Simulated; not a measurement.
# ErSb3ZrF6Li2, r2SCAN: a self-consistent calculation at fixed positions

Program: an electronic-structure code (development build), plane waves with its own PAW datasets. The cell is a stack of two films. It was generated, and needn't be a real material.

## Input

Lengths are in Å, energies in eV and positions fractional. Keys for the starting density, mixing and convergence are left out.

```yaml
crystal:
  lattice:
    - [4.661491, 0.007519, -0.033176]
    - [0.007774, 4.754983, -0.015897]
    - [-0.067552, -0.03131, 9.789849]
  atoms:
    - { symbol: Er, position: [0.311858, 0.691765, 0.371531] }
    - { symbol: Sb, position: [0.792254, 0.735277, 0.142648] }
    - { symbol: Sb, position: [0.808015, 0.17761, 0.373623] }
    - { symbol: Sb, position: [0.280624, 0.173528, 0.133924] }
    - { symbol: Zr, position: [0.148285, 0.81319, 0.887835] }
    - { symbol: F, position: [0.464688, 0.131821, 0.538687] }
    - { symbol: F, position: [0.402529, 0.603209, 0.727621] }
    - { symbol: F, position: [0.435878, 0.168338, 0.887543] }
    - { symbol: F, position: [0.90495, 0.491172, 0.561998] }
    - { symbol: F, position: [0.9466, 0.015001, 0.726823] }
    - { symbol: F, position: [0.942592, 0.438433, 0.868273] }
    - { symbol: Li, position: [0.710081, 0.827596, 0.545425] }
    - { symbol: Li, position: [0.697183, 0.264704, 0.718906] }
kpoints:
  mp_grid: { grid: [4, 4, 2], shift: [0.5, 0.0, 0.0] }
magnetization:
  spin_polarized: false
scf:
  occupations: { method: fermi_dirac }
  lower_state_search: "off"
hamiltonian:
  pseudopotentials: { kind: paw }
  xc: r2scan
basis:
  ecutwfc: 500
```

## Result

- Free energy: -41068.4381 eV per cell, -3159.1106 eV per atom (its zero depends on the PAW datasets)
- Energy extrapolated to zero smearing: -41068.2396 eV per cell
- Valence electrons: 127
- k-points at the start of the run: 16
- Spin: not polarised

Electrons near each atom are the smooth valence density's integral over a sphere (radii in Å: Er 1.40, Sb 1.40, Zr 1.40, F 0.96, Li 1.40). The spheres may overlap, only waves up to 11 Å⁻¹ are summed, and the values aren't ionic charges.

| Atom | Electrons |
|---|---|
| Er 1 | 19.94 |
| Sb 2 | 13.12 |
| Sb 3 | 13.10 |
| Sb 4 | 13.05 |
| Zr 5 | 9.87 |
| F 6 | 6.72 |
| F 7 | 6.70 |
| F 8 | 6.73 |
| F 9 | 6.72 |
| F 10 | 6.77 |
| F 11 | 6.75 |
| Li 12 | 3.72 |
| Li 13 | 4.06 |

Long-wave Fourier components of the smooth valence density, as its integral over the cell times exp(-iG·r), in electrons:

| h k l | d, Å | Re | Im |
|---|---|---|---|
| 0 0 1 | 9.789 | -6.09 | -8.64 |
| 0 0 2 | 4.894 | -5.65 | 14.4 |
| 0 1 0 | 4.755 | 3.61 | 5.25 |
| 1 0 0 | 4.661 | 1.94 | -7.79 |
| 0 1 -1 | 4.288 | -1.37 | 1.46 |
| 0 1 1 | 4.266 | 11.1 | -3.63 |
| 1 0 -1 | 4.231 | 8.83 | -11.2 |
| 1 0 1 | 4.186 | 4.95 | -0.83 |
| 0 1 -2 | 3.422 | 5.52 | -1.42 |
| 0 1 2 | 3.400 | -4.21 | -8.31 |
| 1 0 -2 | 3.399 | -16.0 | 0.32 |
| 1 0 2 | 3.352 | 10.5 | 1.01 |
| 1 1 0 | 3.334 | 5.65 | 2.44 |
| 1 -1 0 | 3.323 | -12.0 | -2.64 |

This state isn't known to be the ground state.
